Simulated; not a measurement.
# V2Bi2Br6, PBE: a self-consistent calculation at fixed positions

Program: an electronic-structure code (development build), plane waves with its own PAW datasets. The cell is a known structure type with other elements put in, then strained and with its atoms displaced. It was generated, and needn't be a real material.

## Input

Lengths are in Å, energies in eV and positions fractional. Keys for the starting density, mixing and convergence are left out.

```yaml
crystal:
  lattice:
    - [7.279353, 0.015458, 0.055794]
    - [-3.62629, 6.236406, -0.059868]
    - [0.047299, -0.031296, 6.107667]
  atoms:
    - { symbol: V, position: [0.999963, 0.025845, 0.988595] }
    - { symbol: V, position: [0.982604, 0.987704, 0.487341] }
    - { symbol: Bi, position: [0.332875, 0.694915, 0.779483] }
    - { symbol: Bi, position: [0.623143, 0.297674, 0.260521] }
    - { symbol: Br, position: [0.146136, 0.328166, 0.301049] }
    - { symbol: Br, position: [0.844792, 0.125012, 0.745142] }
    - { symbol: Br, position: [0.661533, 0.811266, 0.255743] }
    - { symbol: Br, position: [0.875125, 0.663176, 0.730185] }
    - { symbol: Br, position: [0.166091, 0.823706, 0.243345] }
    - { symbol: Br, position: [0.280319, 0.150914, 0.703094] }
kpoints:
  mp_grid: { grid: [3, 3, 3], shift: [0.0, 0.0, 0.0] }
magnetization:
  spin_polarized: false
scf:
  occupations: { method: fermi_dirac }
  lower_state_search: "off"
hamiltonian:
  pseudopotentials: { kind: paw }
  xc: pbe
basis:
  ecutwfc: 420
```

## Result

- Free energy: -47317.2578 eV per cell, -4731.7258 eV per atom (its zero depends on the PAW datasets)
- Energy extrapolated to zero smearing: -47316.9432 eV per cell
- Valence electrons: 98
- k-points at the start of the run: 14
- Spin: not polarised

Electrons near each atom are the smooth valence density's integral over a sphere (radii in Å: V 1.40, Bi 1.40, Br 1.40). The spheres may overlap, only waves up to 11 Å⁻¹ are summed, and the values aren't ionic charges.

| Atom | Electrons |
|---|---|
| V 1 | 12.20 |
| V 2 | 12.54 |
| Bi 3 | 12.61 |
| Bi 4 | 12.60 |
| Br 5 | 6.11 |
| Br 6 | 6.35 |
| Br 7 | 6.09 |
| Br 8 | 6.06 |
| Br 9 | 6.05 |
| Br 10 | 6.24 |

Long-wave Fourier components of the smooth valence density, as its integral over the cell times exp(-iG·r), in electrons:

| h k l | d, Å | Re | Im |
|---|---|---|---|
| 1 0 0 | 6.301 | 17.1 | -2.33 |
| 1 -1 0 | 6.277 | 15.7 | 1.52 |
| 0 1 0 | 6.244 | 21.1 | 0.41 |
| 0 0 1 | 6.107 | -2.79 | -0.29 |
| 1 -1 1 | 4.418 | -13.6 | 2.49 |
| 1 0 1 | 4.403 | 9.08 | 3.10 |
| 0 1 -1 | 4.388 | 11.9 | 0.84 |
| 1 0 -1 | 4.367 | -11.8 | -6.41 |
| 0 1 1 | 4.343 | -12.9 | 3.24 |
| 1 -1 -1 | 4.337 | 7.64 | 3.97 |
| 2 -1 0 | 3.639 | 29.4 | 6.41 |
| 1 1 0 | 3.620 | 28.8 | 2.08 |
| 1 -2 0 | 3.607 | 29.2 | 7.30 |
| 2 0 0 | 3.150 | 5.42 | -0.64 |

This state isn't known to be the ground state.
